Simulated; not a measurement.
# N8, a composed functional: a self-consistent calculation at fixed positions

Program: an electronic-structure code (development build), plane waves with its own PAW datasets. The cell is strained, with displaced atoms. It was generated, and needn't be a real material.

## Input

Lengths are in Å, energies in eV and positions fractional. Keys for the starting density, mixing and convergence are left out.

```yaml
crystal:
  lattice:
    - [5.76977851, -0.00847191, 0.01441524]
    - [-0.00847191, 5.79476858, 0.0286365]
    - [0.01441524, 0.0286365, 5.82409447]
  atoms:
    - { symbol: "N", position: [0.0548445, 0.05030972, 0.05418075] }
    - { symbol: "N", position: [0.44454919, 0.94355389, 0.54424131] }
    - { symbol: "N", position: [0.55202311, 0.45217854, 0.94372157] }
    - { symbol: "N", position: [0.95501, 0.55514505, 0.45290481] }
    - { symbol: "N", position: [0.93631667, 0.96131879, 0.94752831] }
    - { symbol: "N", position: [0.55671758, 0.05391883, 0.44770679] }
    - { symbol: "N", position: [0.44373518, 0.5504335, 0.04813576] }
    - { symbol: "N", position: [0.06138236, 0.4608172, 0.54810394] }
kpoints:
  mp_grid: { grid: [3, 3, 3], shift: [0.0, 0.0, 0.0] }
magnetization:
  spin_polarized: false
scf:
  occupations: { method: gaussian, width: 0.1933 }
  lower_state_search: "off"
hamiltonian:
  pseudopotentials: { kind: paw }
  xc: { exchange: r2scan, correlation: pbesol }
basis:
  ecutwfc: 500
```

## Result

- Free energy: -3085.7507 eV per cell, -385.7188 eV per atom (its zero depends on the PAW datasets)
- Energy extrapolated to zero smearing: -3085.7507 eV per cell
- Valence electrons: 40
- k-points at the start of the run: 14
- Spin: not polarised

Electrons near each atom are the smooth valence density's integral over a sphere (radii in Å: N 1.02). The spheres may overlap, only waves up to 11 Å⁻¹ are summed, and the values aren't ionic charges.

| Atom | Electrons |
|---|---|
| N 1 | 5.69 |
| N 2 | 5.69 |
| N 3 | 5.77 |
| N 4 | 5.99 |
| N 5 | 5.69 |
| N 6 | 5.69 |
| N 7 | 5.77 |
| N 8 | 5.99 |

Long-wave Fourier components of the smooth valence density, as its integral over the cell times exp(-iG·r), in electrons:

| h k l | d, Å | Re | Im |
|---|---|---|---|
| 0 0 1 | 5.824 | -0.19 | -0.02 |
| 0 1 0 | 5.795 | -0.08 | 0.25 |
| 1 0 0 | 5.770 | -0.06 | -0.28 |
| 0 1 1 | 4.128 | 0.15 | -1.06 |
| 1 0 1 | 4.109 | -0.40 | 0.33 |
| 1 -1 0 | 4.095 | -0.15 | 0.74 |
| 1 0 -1 | 4.089 | 0.03 | 0.54 |
| 0 1 -1 | 4.088 | 0.25 | -0.17 |
| 1 1 0 | 4.082 | 0.26 | 0.77 |
| 1 1 1 | 3.360 | 23.7 | -0.36 |
| 1 -1 -1 | 3.355 | 24.1 | 0.23 |
| 1 -1 1 | 3.344 | 23.9 | 0.77 |
| 1 1 -1 | 3.327 | 23.7 | -0.91 |
| 0 0 2 | 2.912 | 20.2 | 0.43 |

This state isn't known to be the ground state.
